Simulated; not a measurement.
# Bi4Cu4, BLYP +U: a self-consistent calculation at fixed positions

Program: an electronic-structure code (development build), plane waves with its own PAW datasets. The cell is strained, with displaced atoms. It was generated, and needn't be a real material.

## Input

Lengths are in Å, energies in eV and positions fractional. Keys for the starting density, mixing and convergence are left out.

```yaml
crystal:
  lattice:
    - [5.215701, -0.000886, -0.072457]
    - [-0.000723, 4.023687, -0.029224]
    - [-0.109846, -0.054337, 7.723466]
  atoms:
    - { symbol: Bi, position: [0.262382, 0.521841, 0.175976] }
    - { symbol: Bi, position: [0.730231, 0.488496, 0.824934] }
    - { symbol: Cu, position: [0.230324, 0.984771, 0.413422], spin: 1.0 }
    - { symbol: Cu, position: [0.737993, 0.996405, 0.585421], spin: -1.0 }
    - { symbol: Bi, position: [0.21138, 0.977453, 0.757798] }
    - { symbol: Bi, position: [0.740877, 0.033529, 0.220948] }
    - { symbol: Cu, position: [0.982344, 0.477637, 0.49054], spin: 1.0 }
    - { symbol: Cu, position: [0.477989, 0.511753, 0.494873], spin: -1.0 }
kpoints:
  mp_grid: { grid: [4, 5, 3], shift: [0.0, 0.0, 0.5] }
magnetization:
  spin_polarized: true
scf:
  occupations: { method: methfessel_paxton, width: 0.0122 }
hamiltonian:
  pseudopotentials: { kind: paw }
  xc: blyp
  hubbard:
    projectors: all-electron-ortho-atomic
    sites: [{ species: Cu, l: d, u_eff: 4.42 }]
basis:
  ecutwfc: 420
```

## Result

- Free energy: -76234.1741 eV per cell, -9529.2718 eV per atom (its zero depends on the PAW datasets)
- Energy extrapolated to zero smearing: -76234.1741 eV per cell
- Valence electrons: 136
- k-points at the start of the run: 31
- Spin: collinear, with every site's spin moment under 0.01 μB

Electrons near each atom are the smooth valence density's integral over a sphere (radii in Å: Bi 1.40, Cu 1.40). The spheres may overlap, only waves up to 11 Å⁻¹ are summed, and the values aren't ionic charges.

| Atom | Electrons |
|---|---|
| Bi 1 | 12.95 |
| Bi 2 | 12.88 |
| Cu 3 | 18.84 |
| Cu 4 | 18.78 |
| Bi 5 | 12.90 |
| Bi 6 | 12.86 |
| Cu 7 | 18.72 |
| Cu 8 | 18.77 |

Long-wave Fourier components of the smooth valence density, as the integral over the cell of the density times exp(-iG·r), in electrons:

| h k l | d, Å | Re | Im |
|---|---|---|---|
| 0 0 1 | 7.721 | -52.3 | -1.61 |
| 1 0 0 | 5.214 | 0.66 | -0.12 |
| 1 0 -1 | 4.378 | 13.4 | 1.19 |
| 1 0 1 | 4.266 | -16.7 | 2.33 |
| 0 1 0 | 4.023 | -0.11 | 0.81 |
| 0 0 2 | 3.860 | 16.3 | 0.56 |
| 0 1 -1 | 3.589 | -1.00 | -2.18 |
| 0 1 1 | 3.547 | -2.92 | 1.02 |
| 1 -1 0 | 3.186 | -2.14 | 3.34 |
| 1 1 0 | 3.184 | 10.1 | -2.00 |
| 1 0 -2 | 3.145 | -16.8 | -3.32 |
| 1 0 2 | 3.062 | 16.3 | 3.61 |
| 1 1 -1 | 2.974 | -13.7 | 3.78 |
| 1 -1 -1 | 2.951 | -13.8 | -5.97 |

This state isn't known to be the ground state.
